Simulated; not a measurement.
# Ge4Zr4Nd2, a composed functional: a self-consistent calculation at fixed positions

Program: an electronic-structure code (development build), plane waves with its own PAW datasets. The cell is disordered. It was generated, and needn't be a real material.

## Input

Lengths are in Å, energies in eV and positions fractional. Keys for the starting density, mixing and convergence are left out.

```yaml
crystal:
  lattice:
    - [5.955308, 1.354381, 0.488673]
    - [-1.169061, 6.962145, 1.254811]
    - [-0.189676, -0.404694, 5.690912]
  atoms:
    - { symbol: Ge, position: [0.698489, 0.163456, 0.831424] }
    - { symbol: Ge, position: [0.409427, 0.929162, 0.451888] }
    - { symbol: Ge, position: [0.327069, 0.193692, 0.67752] }
    - { symbol: Ge, position: [0.775733, 0.991344, 0.292379] }
    - { symbol: Zr, position: [0.420519, 0.565341, 0.670252] }
    - { symbol: Zr, position: [0.447715, 0.877046, 0.984587] }
    - { symbol: Zr, position: [0.944967, 0.465725, 0.76159] }
    - { symbol: Zr, position: [0.017373, 0.900865, 0.702824] }
    - { symbol: Nd, position: [0.052805, 0.648506, 0.234732] }
    - { symbol: Nd, position: [0.590747, 0.412757, 0.191938] }
kpoints:
  mp_grid: { grid: [3, 3, 3], shift: [0.0, 0.5, 0.0] }
magnetization:
  spin_polarized: false
scf:
  occupations: { method: gaussian, width: 0.0613 }
  lower_state_search: "off"
hamiltonian:
  pseudopotentials: { kind: paw }
  xc: { exchange: b88, correlation: pbe }
basis:
  ecutwfc: 420
```

## Result

- Free energy: -48723.9309 eV per cell, -4872.3931 eV per atom (its zero depends on the PAW datasets)
- Energy extrapolated to zero smearing: -48723.8819 eV per cell
- Valence electrons: 132
- k-points at the start of the run: 14
- Spin: not polarised

Electrons near each atom are the smooth valence density's integral over a sphere (radii in Å: Ge 1.40, Zr 1.40, Nd 1.40). The spheres may overlap, only waves up to 11 Å⁻¹ are summed, and the values aren't ionic charges.

| Atom | Electrons |
|---|---|
| Ge 1 | 13.16 |
| Ge 2 | 13.19 |
| Ge 3 | 13.16 |
| Ge 4 | 12.94 |
| Zr 5 | 10.10 |
| Zr 6 | 10.10 |
| Zr 7 | 10.01 |
| Zr 8 | 10.00 |
| Nd 9 | 11.61 |
| Nd 10 | 11.60 |

Long-wave Fourier components of the smooth valence density, as its integral over the cell times exp(-iG·r), in electrons:

| h k l | d, Å | Re | Im |
|---|---|---|---|
| 0 1 0 | 7.110 | 14.7 | 1.73 |
| 1 0 0 | 6.110 | -16.1 | 3.22 |
| 0 0 1 | 5.671 | -6.65 | 13.3 |
| 1 1 0 | 4.796 | 3.00 | 14.2 |
| 0 1 1 | 4.690 | 9.01 | -3.44 |
| 1 -1 0 | 4.488 | -20.9 | -6.69 |
| 0 1 -1 | 4.215 | -24.9 | -3.02 |
| 1 0 1 | 4.207 | 13.3 | 13.8 |
| 1 0 -1 | 4.108 | -10.7 | 13.7 |
| 1 1 1 | 3.841 | 14.4 | -0.49 |
| 1 -1 -1 | 3.611 | -12.5 | -0.95 |
| 0 2 0 | 3.555 | 19.0 | 3.89 |
| 1 1 -1 | 3.506 | -0.02 | 4.04 |
| 1 -1 1 | 3.434 | -4.43 | 4.32 |

This state isn't known to be the ground state.
